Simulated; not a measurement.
# Cs2Gd2Zn2Se6, r2SCAN: a self-consistent calculation at fixed positions

Program: an electronic-structure code (development build), plane waves with its own PAW datasets. The cell is strained, with displaced atoms. It was generated, and needn't be a real material.

## Input

Lengths are in Å, energies in eV and positions fractional. Keys for the starting density, mixing and convergence are left out.

```yaml
crystal:
  lattice:
    - [4.18885, 0.10926, 0.053163]
    - [1.887814, -7.94784, -0.110387]
    - [-0.140405, -0.191294, -10.884144]
  atoms:
    - { symbol: Cs, position: [0.828001, 0.523748, 0.728783] }
    - { symbol: Cs, position: [0.217086, 0.454563, 0.262084] }
    - { symbol: Gd, position: [0.986213, 0.034169, 0.984271] }
    - { symbol: Gd, position: [0.982883, 0.998352, 0.485491] }
    - { symbol: Zn, position: [0.461367, 0.085421, 0.763226] }
    - { symbol: Zn, position: [0.522831, 0.93151, 0.271952] }
    - { symbol: Se, position: [0.348949, 0.240121, 0.957377] }
    - { symbol: Se, position: [0.658194, 0.794295, 0.446263] }
    - { symbol: Se, position: [0.585602, 0.795752, 0.027361] }
    - { symbol: Se, position: [0.468983, 0.239988, 0.527546] }
    - { symbol: Se, position: [0.055704, 0.855885, 0.768471] }
    - { symbol: Se, position: [0.920809, 0.155293, 0.211162] }
kpoints:
  mp_grid: { grid: [5, 3, 2], shift: [0.5, 0.0, 0.5] }
magnetization:
  spin_polarized: false
scf:
  occupations: { method: fermi_dirac, width: 0.0219 }
  lower_state_search: standard
hamiltonian:
  pseudopotentials: { kind: paw }
  xc: r2scan
basis:
  ecutwfc: 500
```

## Result

- Free energy: -69582.3329 eV per cell, -5798.5277 eV per atom (its zero depends on the PAW datasets)
- Energy extrapolated to zero smearing: -69582.3255 eV per cell
- Valence electrons: 174
- k-points at the start of the run: 15
- Spin: not polarised

Electrons near each atom are the smooth valence density's integral over a sphere (radii in Å: Cs 1.40, Gd 1.40, Zn 1.40, Se 1.40). The spheres may overlap, only waves up to 11 Å⁻¹ are summed, and the values aren't ionic charges.

| Atom | Electrons |
|---|---|
| Cs 1 | 6.70 |
| Cs 2 | 6.72 |
| Gd 3 | 15.99 |
| Gd 4 | 15.98 |
| Zn 5 | 10.99 |
| Zn 6 | 11.24 |
| Se 7 | 15.21 |
| Se 8 | 15.42 |
| Se 9 | 14.99 |
| Se 10 | 15.07 |
| Se 11 | 15.05 |
| Se 12 | 15.11 |

Long-wave Fourier components of the smooth valence density, as its integral over the cell times exp(-iG·r), in electrons:

| h k l | d, Å | Re | Im |
|---|---|---|---|
| 0 0 1 | 10.877 | 3.58 | -0.53 |
| 0 1 0 | 7.991 | 65.7 | -7.11 |
| 0 1 1 | 6.546 | 1.44 | -6.32 |
| 0 1 -1 | 6.339 | 6.01 | -3.94 |
| 0 0 2 | 5.438 | 20.2 | 12.5 |
| 0 1 2 | 4.568 | 4.50 | 5.79 |
| 0 1 -2 | 4.427 | 20.7 | -12.4 |
| 1 0 0 | 4.099 | -4.64 | 7.34 |
| 1 1 0 | 3.998 | -11.4 | 7.93 |
| 0 2 0 | 3.995 | -11.1 | 5.99 |
| 1 0 -1 | 3.877 | -7.99 | -13.5 |
| 1 0 1 | 3.795 | 18.4 | -8.49 |
| 0 2 1 | 3.792 | -3.90 | -7.70 |
| 1 1 -1 | 3.770 | 16.3 | -14.8 |

This state isn't known to be the ground state.
